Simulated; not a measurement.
# TiO8P2Cs, r2SCAN: a self-consistent calculation at fixed positions

Program: an electronic-structure code (development build), plane waves with its own PAW datasets. The cell is a known structure type with other elements put in, at an estimated volume. It was generated, and needn't be a real material.

## Input

Lengths are in Å, energies in eV and positions fractional. Keys for the starting density, mixing and convergence are left out.

```yaml
crystal:
  lattice:
    - [4.315166, 2.598839, 0.0]
    - [4.315166, -2.598839, 0.0]
    - [0.491941, 0.0, -8.771584]
  atoms:
    - { symbol: Ti, position: [0.0, 0.0, 0.5] }
    - { symbol: O, position: [0.7888, 0.7888, 0.5811] }
    - { symbol: O, position: [0.2112, 0.2112, 0.4189] }
    - { symbol: O, position: [0.6787, 0.6787, 0.851] }
    - { symbol: O, position: [0.3213, 0.3213, 0.149] }
    - { symbol: O, position: [0.3119, 0.7859, 0.6478] }
    - { symbol: O, position: [0.2141, 0.6881, 0.3522] }
    - { symbol: O, position: [0.6881, 0.2141, 0.3522] }
    - { symbol: O, position: [0.7859, 0.3119, 0.6478] }
    - { symbol: P, position: [0.6436, 0.6436, 0.6925] }
    - { symbol: P, position: [0.3564, 0.3564, 0.3075] }
    - { symbol: Cs, position: [0.0, 0.0, 0.0] }
kpoints:
  mp_grid: { grid: [4, 4, 2], shift: [0.0, 0.0, 0.5] }
magnetization:
  spin_polarized: false
scf:
  occupations: { method: fermi_dirac }
  lower_state_search: "off"
hamiltonian:
  pseudopotentials: { kind: paw }
  xc: r2scan
basis:
  ecutwfc: 500
```

## Result

- Free energy: -14266.3854 eV per cell, -1188.8655 eV per atom (its zero depends on the PAW datasets)
- Energy extrapolated to zero smearing: -14266.2685 eV per cell
- Valence electrons: 79
- k-points at the start of the run: 10
- Spin: not polarised

Electrons near each atom are the smooth valence density's integral over a sphere (radii in Å: Ti 1.40, O 0.95, P 1.39, Cs 1.40). The spheres may overlap, only waves up to 11 Å⁻¹ are summed, and the values aren't ionic charges.

| Atom | Electrons |
|---|---|
| Ti 1 | 11.86 |
| O 2 | 5.93 |
| O 3 | 5.93 |
| O 4 | 5.95 |
| O 5 | 5.95 |
| O 6 | 5.92 |
| O 7 | 5.92 |
| O 8 | 5.92 |
| O 9 | 5.92 |
| P 10 | 10.19 |
| P 11 | 10.19 |
| Cs 12 | 6.68 |

Long-wave Fourier components of the smooth valence density, as its integral over the cell times exp(-iG·r), in electrons:

| h k l | d, Å | Re | Im |
|---|---|---|---|
| 0 0 1 | 8.772 | -23.5 | 0.00 |
| 0 1 0 | 4.451 | 7.04 | 0.00 |
| 1 0 0 | 4.451 | 7.04 | 0.00 |
| 0 0 2 | 4.386 | 6.40 | 0.00 |
| 1 1 0 | 4.308 | 13.9 | 0.00 |
| 0 1 1 | 4.016 | -23.1 | 0.00 |
| 1 0 1 | 4.016 | -23.1 | 0.00 |
| 1 1 1 | 3.956 | 8.64 | 0.00 |
| 0 1 -1 | 3.924 | 9.63 | 0.00 |
| 1 0 -1 | 3.924 | 9.63 | 0.00 |
| 1 1 -1 | 3.784 | -26.8 | 0.00 |
| 0 1 2 | 3.170 | 16.7 | 0.00 |
| 1 0 2 | 3.170 | 16.7 | 0.00 |
| 1 1 2 | 3.163 | 2.70 | 0.00 |

This state isn't known to be the ground state.
